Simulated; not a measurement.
# Mn2Sb2S4Br2, PBE: a self-consistent calculation at fixed positions

Program: an electronic-structure code (development build), plane waves with its own PAW datasets. The cell is strained, with displaced atoms. It was generated, and needn't be a real material.

## Input

Lengths are in Å, energies in eV and positions fractional. Keys for the starting density, mixing and convergence are left out.

```yaml
crystal:
  lattice:
    - [0.03479, 3.827605, -0.005508]
    - [6.306267, -1.856575, -0.153398]
    - [0.403239, 0.01522, -9.41864]
  atoms:
    - { symbol: Mn, position: [0.998418, 0.021144, 0.496098] }
    - { symbol: Sb, position: [0.275481, 0.595795, 0.800383] }
    - { symbol: Sb, position: [0.676806, 0.406361, 0.17805] }
    - { symbol: S, position: [0.922758, 0.846908, 0.744785] }
    - { symbol: S, position: [0.106786, 0.173176, 0.235436] }
    - { symbol: Br, position: [0.373582, 0.7297, 0.417106] }
    - { symbol: Br, position: [0.677426, 0.260353, 0.573058] }
    - { symbol: S, position: [0.349065, 0.719623, 0.045419] }
    - { symbol: S, position: [0.604465, 0.245371, 0.948094] }
    - { symbol: Mn, position: [0.010924, 0.005517, 0.988076] }
kpoints:
  mp_grid: { grid: [5, 3, 2], shift: [0.0, 0.5, 0.5] }
magnetization:
  spin_polarized: false
scf:
  occupations: { method: fermi_dirac }
  lower_state_search: "off"
hamiltonian:
  pseudopotentials: { kind: paw }
  xc: pbe
basis:
  ecutwfc: 420
```

## Result

- Free energy: -29941.4907 eV per cell, -2994.1491 eV per atom (its zero depends on the PAW datasets)
- Energy extrapolated to zero smearing: -29941.2542 eV per cell
- Valence electrons: 98
- k-points at the start of the run: 15
- Spin: not polarised

Electrons near each atom are the smooth valence density's integral over a sphere (radii in Å: Mn 1.40, Sb 1.40, S 1.32, Br 1.40). The spheres may overlap, only waves up to 11 Å⁻¹ are summed, and the values aren't ionic charges.

| Atom | Electrons |
|---|---|
| Mn 1 | 14.14 |
| Sb 2 | 13.01 |
| Sb 3 | 13.11 |
| S 4 | 5.36 |
| S 5 | 5.42 |
| Br 6 | 6.00 |
| Br 7 | 6.08 |
| S 8 | 5.28 |
| S 9 | 5.34 |
| Mn 10 | 14.21 |

Long-wave Fourier components of the smooth valence density, as its integral over the cell times exp(-iG·r), in electrons:

| h k l | d, Å | Re | Im |
|---|---|---|---|
| 0 0 1 | 9.406 | 9.94 | 1.29 |
| 0 1 0 | 6.310 | 8.97 | -2.56 |
| 0 1 1 | 5.412 | -19.9 | 1.34 |
| 0 1 -1 | 5.084 | 5.45 | -1.10 |
| 0 0 2 | 4.703 | 12.7 | -0.14 |
| 0 1 2 | 3.899 | 20.1 | 0.57 |
| 1 0 0 | 3.681 | 13.5 | -2.14 |
| 0 1 -2 | 3.655 | 40.8 | -6.90 |
| 1 -1 0 | 3.644 | 13.2 | 1.13 |
| 1 0 1 | 3.453 | 6.71 | 1.94 |
| 1 -1 -1 | 3.418 | 9.75 | -1.66 |
| 1 0 -1 | 3.403 | -12.4 | -5.12 |
| 1 -1 1 | 3.378 | -11.5 | -6.80 |
| 0 2 0 | 3.155 | 13.6 | -4.97 |

This state isn't known to be the ground state.
